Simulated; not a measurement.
# I2Fe2S4, r2SCAN: a self-consistent calculation at fixed positions

Program: an electronic-structure code (development build), plane waves with its own PAW datasets. The cell is a known structure type with other elements put in, then strained and with its atoms displaced. It was generated, and needn't be a real material.

## Input

Lengths are in Å, energies in eV and positions fractional. Keys for the starting density, mixing and convergence are left out.

```yaml
crystal:
  lattice:
    - [0.022238, 5.771187, -0.026902]
    - [6.252783, -2.861182, 0.059176]
    - [2.905785, 2.927907, -6.548139]
  atoms:
    - { symbol: I, position: [0.061934, 0.730251, 0.671657] }
    - { symbol: I, position: [0.950611, 0.284778, 0.350661] }
    - { symbol: Fe, position: [0.246243, 0.983461, 0.942735] }
    - { symbol: Fe, position: [0.724894, 0.986349, 0.022951] }
    - { symbol: S, position: [0.304243, 0.278044, 0.662819] }
    - { symbol: S, position: [0.760604, 0.774777, 0.306707] }
    - { symbol: S, position: [0.455541, 0.766756, 0.894764] }
    - { symbol: S, position: [0.55074, 0.236884, 0.150196] }
kpoints:
  mp_grid: { grid: [4, 3, 3], shift: [0.0, 0.5, 0.5] }
magnetization:
  spin_polarized: false
scf:
  occupations: { method: methfessel_paxton, width: 0.0408 }
  lower_state_search: "off"
hamiltonian:
  pseudopotentials: { kind: paw }
  xc: r2scan
basis:
  ecutwfc: 500
```

## Result

- Free energy: -27643.0474 eV per cell, -3455.3809 eV per atom (its zero depends on the PAW datasets)
- Energy extrapolated to zero smearing: -27643.0473 eV per cell
- Valence electrons: 90
- k-points at the start of the run: 19
- Spin: not polarised

Electrons near each atom are the smooth valence density's integral over a sphere (radii in Å: I 1.40, Fe 1.40, S 1.32). The spheres may overlap, only waves up to 11 Å⁻¹ are summed, and the values aren't ionic charges.

| Atom | Electrons |
|---|---|
| I 1 | 14.89 |
| I 2 | 14.88 |
| Fe 3 | 15.16 |
| Fe 4 | 15.14 |
| S 5 | 4.91 |
| S 6 | 4.92 |
| S 7 | 5.10 |
| S 8 | 4.88 |

Long-wave Fourier components of the smooth valence density, as its integral over the cell times exp(-iG·r), in electrons:

| h k l | d, Å | Re | Im |
|---|---|---|---|
| 0 0 1 | 6.555 | 14.8 | 2.77 |
| 0 1 0 | 5.746 | 24.3 | 2.94 |
| 0 1 1 | 5.554 | 8.23 | 8.32 |
| 1 0 1 | 5.145 | 3.66 | 1.40 |
| 1 -1 0 | 5.098 | -10.5 | -0.43 |
| 1 -1 1 | 4.538 | 20.7 | -0.18 |
| 1 0 0 | 4.524 | 13.9 | -0.79 |
| 1 0 2 | 3.695 | -9.02 | 5.57 |
| 0 1 -1 | 3.659 | 44.9 | 2.51 |
| 1 -1 -1 | 3.653 | -19.9 | 0.84 |
| 0 1 2 | 3.512 | 30.8 | 4.17 |
| 1 1 1 | 3.379 | -9.02 | 3.18 |
| 1 -2 0 | 3.358 | -12.9 | -0.58 |
| 0 0 2 | 3.278 | 7.29 | 5.09 |

This state isn't known to be the ground state.
